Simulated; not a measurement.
# K4Ag2Sb, a composed functional: a self-consistent calculation at fixed positions

Program: an electronic-structure code (development build), plane waves with its own PAW datasets. The cell is a crystal's, with a point defect. It was generated, and needn't be a real material.

## Input

Lengths are in Å, energies in eV and positions fractional. Keys for the starting density, mixing and convergence are left out.

```yaml
crystal:
  lattice:
    - [5.230868, 4.151442, 0.040218]
    - [5.256833, -4.184141, -0.038403]
    - [-0.001092, -0.059558, -6.332108]
  atoms:
    - { symbol: K, position: [0.681759, 0.0018, 0.744166] }
    - { symbol: K, position: [0.334437, 0.005516, 0.283805] }
    - { symbol: K, position: [0.974643, 0.676431, 0.219417] }
    - { symbol: K, position: [0.037096, 0.314127, 0.734628] }
    - { symbol: Ag, position: [0.518893, 0.482367, 0.018592] }
    - { symbol: Ag, position: [0.510265, 0.49187, 0.502573] }
    - { symbol: Sb, position: [0.212774, 0.772741, 0.757949] }
kpoints:
  mp_grid: { grid: [3, 3, 3], shift: [0.5, 0.0, 0.0] }
magnetization:
  spin_polarized: false
scf:
  occupations: { method: fermi_dirac, width: 0.0201 }
  lower_state_search: "off"
hamiltonian:
  pseudopotentials: { kind: paw }
  xc: { exchange: { rpbe: 0.4, b88: 0.6 }, correlation: pbe }
basis:
  ecutwfc: 420
```

## Result

- Free energy: -27879.1976 eV per cell, -3982.7425 eV per atom (its zero depends on the PAW datasets)
- Energy extrapolated to zero smearing: -27879.1953 eV per cell
- Valence electrons: 89
- k-points at the start of the run: 14
- Spin: not polarised

Electrons near each atom are the smooth valence density's integral over a sphere (radii in Å: K 1.40, Ag 1.40, Sb 1.40). The spheres may overlap, only waves up to 11 Å⁻¹ are summed, and the values aren't ionic charges.

| Atom | Electrons |
|---|---|
| K 1 | 7.84 |
| K 2 | 7.83 |
| K 3 | 7.83 |
| K 4 | 7.83 |
| Ag 5 | 17.91 |
| Ag 6 | 17.92 |
| Sb 7 | 13.09 |

Long-wave Fourier components of the smooth valence density, as its integral over the cell times exp(-iG·r), in electrons:

| h k l | d, Å | Re | Im |
|---|---|---|---|
| 0 1 0 | 6.545 | -23.9 | 9.83 |
| 1 0 0 | 6.505 | -23.5 | -9.94 |
| 0 0 1 | 6.331 | -0.60 | 11.8 |
| 1 1 0 | 5.244 | 30.8 | 1.34 |
| 0 1 1 | 4.584 | -1.81 | 5.26 |
| 1 0 -1 | 4.572 | -0.87 | -3.34 |
| 0 1 -1 | 4.518 | -1.55 | -2.40 |
| 1 0 1 | 4.503 | 4.37 | 6.49 |
| 1 -1 0 | 4.167 | 10.7 | -9.31 |
| 1 1 -1 | 4.039 | 2.78 | -7.39 |
| 1 1 1 | 4.038 | -0.97 | 12.3 |
| 1 -1 -1 | 3.511 | 17.3 | 7.28 |
| 1 -1 1 | 3.451 | -17.9 | -12.0 |
| 0 2 0 | 3.272 | 21.1 | 6.10 |

This state isn't known to be the ground state.
